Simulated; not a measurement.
# Sb2Pd2, HSE06: a self-consistent calculation at fixed positions

Program: an electronic-structure code (development build), plane waves with its own PAW datasets. The cell matches entry 1538673 of the Crystallography Open Database, at 1.017 times its volume per atom.

## Input

Lengths are in Å, energies in eV and positions fractional. Keys for the starting density, mixing and convergence are left out.

```yaml
crystal:
  lattice:
    - [4.09821524, 0.0, 0.0]
    - [-2.04910762, 3.54915516, 0.0]
    - [0.0, 0.0, 5.62243796]
  atoms:
    - { symbol: Sb, position: [0.3333, 0.6667, 0.25] }
    - { symbol: Sb, position: [0.6666, 0.3333, 0.75] }
    - { symbol: Pd, position: [0.0, 0.0, 0.0], spin: 1.0 }
    - { symbol: Pd, position: [0.0, 0.0, 0.5], spin: 1.0 }
kpoints:
  mp_grid: { grid: [3, 3, 2], shift: [0, 0, 0] }
magnetization:
  spin_polarized: true
scf:
  occupations: { method: fermi_dirac }
hamiltonian:
  pseudopotentials: { kind: paw }
  xc: hse06
basis:
  ecutwfc: 420
```

## Result

The hybrid ran on the mesh above. Its free energy and density were then corrected to a 5×5×3 mesh, by adding the change that a PBE run showed between the two meshes.

- Free energy: -26930.2050 eV per cell, -6732.5512 eV per atom (its zero depends on the PAW datasets)
- Valence electrons: 66
- k-points at the start of the run: 8
- Spin: collinear, with every site's spin moment under 0.01 μB

Electrons near each atom are the smooth valence density's integral over a sphere (radii in Å: Sb 1.40, Pd 1.40). The spheres may overlap, only waves up to 11 Å⁻¹ are summed, and the values aren't ionic charges.

| Atom | Electrons |
|---|---|
| Sb 1 | 13.08 |
| Sb 2 | 13.08 |
| Pd 3 | 17.48 |
| Pd 4 | 17.48 |

Long-wave Fourier components of the smooth valence density, as its integral over the cell times exp(-iG·r), in electrons:

| h k l | d, Å | Re | Im |
|---|---|---|---|
| 1 0 0 | 3.549 | 16.2 | 0.00 |
| 1 -1 0 | 3.549 | 16.2 | 0.00 |
| 0 1 0 | 3.549 | 16.2 | 0.00 |
| 1 0 1 | 3.001 | -15.3 | 0.00 |
| 1 0 -1 | 3.001 | 15.3 | 0.00 |
| 1 -1 1 | 3.001 | 15.3 | 0.00 |
| 1 -1 -1 | 3.001 | -15.3 | 0.00 |
| 0 1 1 | 3.001 | 15.3 | 0.00 |
| 0 1 -1 | 3.001 | -15.3 | 0.00 |
| 0 0 2 | 2.811 | 5.44 | 0.00 |
| 1 0 2 | 2.204 | 23.5 | 0.00 |
| 1 0 -2 | 2.204 | 23.5 | 0.00 |
| 1 -1 2 | 2.204 | 23.5 | 0.00 |
| 1 -1 -2 | 2.204 | 23.5 | 0.00 |

This state isn't known to be the ground state.
